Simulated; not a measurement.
# Ba2Ti2O6, r2SCAN: a self-consistent calculation at fixed positions

Program: an electronic-structure code (development build), plane waves with its own PAW datasets. The cell matches entry 9016152 of the Crystallography Open Database, at 1.005 times its volume per atom.

## Input

Lengths are in Å, energies in eV and positions fractional. Keys for the starting density, mixing and convergence are left out.

```yaml
crystal:
  lattice:
    - [4.02272499, 4.01129472, 0.0]
    - [3.99990451, -4.01129472, 0.0]
    - [0.01141024, 0.01138018, 4.0112847]
  atoms:
    - { symbol: Ba, position: [0.0, 0.0, 0.0] }
    - { symbol: Ba, position: [0.5, 0.5, 0.0] }
    - { symbol: Ti, position: [0.4845, 0.0, 0.4845] }
    - { symbol: Ti, position: [0.9845, 0.5, 0.4845] }
    - { symbol: O, position: [0.0086, 0.5, 0.0175] }
    - { symbol: O, position: [0.5086, 0.0, 0.0175] }
    - { symbol: O, position: [0.26305, 0.75445, 0.5086] }
    - { symbol: O, position: [0.76305, 0.25445, 0.5086] }
    - { symbol: O, position: [0.26305, 0.24555, 0.5086] }
    - { symbol: O, position: [0.76305, 0.74555, 0.5086] }
kpoints:
  mp_grid: { grid: [3, 3, 5], shift: [0.0, 0.5, 0.5] }
magnetization:
  spin_polarized: false
scf:
  occupations: { method: fermi_dirac }
hamiltonian:
  pseudopotentials: { kind: paw }
  xc: r2scan
basis:
  ecutwfc: 500
```

## Result

- Free energy: -20367.6671 eV per cell, -2036.7667 eV per atom (its zero depends on the PAW datasets)
- Energy extrapolated to zero smearing: -20367.6671 eV per cell
- Valence electrons: 80
- k-points at the start of the run: 16
- Spin: not polarised

Electrons near each atom are the smooth valence density's integral over a sphere (radii in Å: Ba 1.40, Ti 1.40, O 0.95). The spheres may overlap, only waves up to 11 Å⁻¹ are summed, and the values aren't ionic charges.

| Atom | Electrons |
|---|---|
| Ba 1 | 7.44 |
| Ba 2 | 7.44 |
| Ti 3 | 11.85 |
| Ti 4 | 11.85 |
| O 5 | 5.75 |
| O 6 | 5.75 |
| O 7 | 5.75 |
| O 8 | 5.75 |
| O 9 | 5.75 |
| O 10 | 5.75 |

Long-wave Fourier components of the smooth valence density, as its integral over the cell times exp(-iG·r), in electrons:

| h k l | d, Å | Re | Im |
|---|---|---|---|
| 0 0 1 | 4.011 | -17.0 | -1.74 |
| 1 -1 0 | 4.011 | -17.0 | -1.74 |
| 1 1 0 | 4.011 | -17.0 | -1.74 |
| 1 1 1 | 2.840 | 11.0 | 4.67 |
| 1 -1 1 | 2.840 | 11.0 | 4.67 |
| 2 0 0 | 2.840 | 11.0 | 4.67 |
| 1 -1 -1 | 2.832 | 11.0 | 0.00 |
| 1 1 -1 | 2.832 | 11.0 | 0.00 |
| 0 2 0 | 2.832 | 11.0 | 0.00 |
| 2 0 1 | 2.322 | 14.3 | -8.18 |
| 0 2 1 | 2.314 | 14.2 | -2.74 |
| 0 2 -1 | 2.314 | 14.2 | 2.74 |
| 2 0 -1 | 2.314 | 14.2 | -2.74 |
| 0 0 2 | 2.006 | 29.4 | -0.87 |

This state isn't known to be the ground state.
